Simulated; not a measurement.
# BPd3Ce, a composed functional: a self-consistent calculation at fixed positions

Program: an electronic-structure code (development build), plane waves with its own PAW datasets. The cell is a known structure type with other elements put in, at an estimated volume. It was generated, and needn't be a real material.

## Input

Lengths are in Å, energies in eV and positions fractional. Keys for the starting density, mixing and convergence are left out.

```yaml
crystal:
  lattice:
    - [4.25207912, 0.0, 0.0]
    - [0.0, 4.25207912, 0.0]
    - [0.0, 0.0, 4.25207912]
  atoms:
    - { symbol: B, position: [0.5, 0.5, 0.5] }
    - { symbol: Pd, position: [0.0, 0.5, 0.5], spin: 1.0 }
    - { symbol: Pd, position: [0.5, 0.0, 0.5], spin: -1.0 }
    - { symbol: Pd, position: [0.5, 0.5, 0.0], spin: 1.0 }
    - { symbol: Ce, position: [0.0, 0.0, 0.0], spin: -1.0 }
kpoints:
  mp_grid: { grid: [4, 4, 4], shift: [0, 0, 0] }
magnetization:
  spin_polarized: true
scf:
  occupations: { method: fermi_dirac }
hamiltonian:
  pseudopotentials: { kind: paw }
  xc: { preset: r2scan0, exx: 0.394 }
basis:
  ecutwfc: 500
```

## Result

- Free energy: -27700.0411 eV per cell, -5540.0082 eV per atom (its zero depends on the PAW datasets)
- Energy extrapolated to zero smearing: -27700.0373 eV per cell
- Valence electrons: 69
- k-points at the start of the run: 18
- Spin: collinear
- Total spin moment of the cell: about -2.6 μB

Electrons near each atom are the smooth valence density's integral over a sphere (radii in Å: B 1.15, Pd 1.40, Ce 1.40). The spheres may overlap, only waves up to 11 Å⁻¹ are summed, and the values aren't ionic charges. The spin moments are the program's own, from other spheres that don't overlap.

| Atom | Electrons | Spin moment, μB |
|---|---|---|
| B 1 | 3.15 | -0.27 |
| Pd 2 | 17.68 | -0.24 |
| Pd 3 | 17.69 | -0.23 |
| Pd 4 | 17.68 | -0.24 |
| Ce 5 | 9.32 | -1.06 |

Long-wave Fourier components of the smooth valence density, as its integral over the cell times exp(-iG·r), in electrons:

| h k l | d, Å | Re | Im |
|---|---|---|---|
| 0 0 1 | 4.252 | -9.32 | 0.00 |
| 0 1 0 | 4.252 | -9.32 | 0.00 |
| 1 0 0 | 4.252 | -9.32 | 0.00 |
| 0 1 1 | 3.007 | -5.88 | 0.00 |
| 0 1 -1 | 3.007 | -5.88 | 0.00 |
| 1 0 1 | 3.007 | -5.89 | 0.00 |
| 1 0 -1 | 3.007 | -5.89 | 0.00 |
| 1 1 0 | 3.007 | -5.88 | 0.00 |
| 1 -1 0 | 3.007 | -5.88 | 0.00 |
| 1 1 1 | 2.455 | 31.1 | 0.00 |
| 1 1 -1 | 2.455 | 31.1 | 0.00 |
| 1 -1 1 | 2.455 | 31.1 | 0.00 |
| 1 -1 -1 | 2.455 | 31.1 | 0.00 |
| 0 0 2 | 2.126 | 26.8 | 0.00 |

A later search on this cell and these settings reached a lower state, so the state above isn't the ground state. A hybrid can settle in a wrong state on a partly filled d or f shell, so these values are doubtful.
